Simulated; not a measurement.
# PdZr3N, PBE with spin-orbit coupling: a self-consistent calculation at fixed positions

Program: an electronic-structure code (development build), plane waves with its own PAW datasets. The cell is a known structure type with other elements put in, at an estimated volume. It was generated, and needn't be a real material.

## Input

Lengths are in Å, energies in eV and positions fractional. Keys for the starting density, mixing and convergence are left out.

```yaml
crystal:
  lattice:
    - [4.275651, 0.0, 0.0]
    - [0.0, 4.275651, 0.0]
    - [0.0, 0.0, 4.275651]
  atoms:
    - { symbol: Pd, position: [0.0, 0.0, 0.0], spin: 1, spin_axis: [0.0, 0.0, 1.0] }
    - { symbol: Zr, position: [0.0, 0.5, 0.5] }
    - { symbol: Zr, position: [0.5, 0.0, 0.5] }
    - { symbol: Zr, position: [0.5, 0.5, 0.0] }
    - { symbol: "N", position: [0.5, 0.5, 0.5] }
kpoints:
  mp_grid: { grid: [4, 4, 4], shift: [0.0, 0.0, 0.0] }
magnetization:
  noncollinear: true
  spin_orbit: true
scf:
  occupations: { method: fermi_dirac }
hamiltonian:
  pseudopotentials: { kind: paw_fr }
  xc: pbe
basis:
  ecutwfc: 420
```

## Result

- Free energy: -19917.0848 eV per cell, -3983.4170 eV per atom (its zero depends on the PAW datasets)
- Energy extrapolated to zero smearing: -19917.0225 eV per cell
- Valence electrons: 59
- k-points at the start of the run: 18
- Spin: spinor wavefunctions, with every site's spin moment under 0.01 μB

Electrons near each atom are the smooth valence density's integral over a sphere (radii in Å: Pd 1.40, Zr 1.40, N 1.02). The spheres may overlap, only waves up to 11 Å⁻¹ are summed, and the values aren't ionic charges.

| Atom | Electrons |
|---|---|
| Pd 1 | 17.39 |
| Zr 2 | 10.41 |
| Zr 3 | 10.41 |
| Zr 4 | 10.41 |
| N 5 | 5.28 |

Long-wave Fourier components of the smooth valence density, as its integral over the cell times exp(-iG·r), in electrons:

| h k l | d, Å | Re | Im |
|---|---|---|---|
| 0 0 1 | 4.276 | 2.06 | 0.00 |
| 0 1 0 | 4.276 | 2.06 | 0.00 |
| 1 0 0 | 4.276 | 2.06 | 0.00 |
| 0 1 1 | 3.023 | 9.20 | 0.00 |
| 0 1 -1 | 3.023 | 9.20 | 0.00 |
| 1 0 1 | 3.023 | 9.20 | 0.00 |
| 1 0 -1 | 3.023 | 9.20 | 0.00 |
| 1 1 0 | 3.023 | 9.20 | 0.00 |
| 1 -1 0 | 3.023 | 9.20 | 0.00 |
| 1 1 1 | 2.469 | 20.5 | 0.00 |
| 1 1 -1 | 2.469 | 20.5 | 0.00 |
| 1 -1 1 | 2.469 | 20.5 | 0.00 |
| 1 -1 -1 | 2.469 | 20.5 | 0.00 |
| 0 0 2 | 2.138 | 21.2 | 0.00 |

This state isn't known to be the ground state.
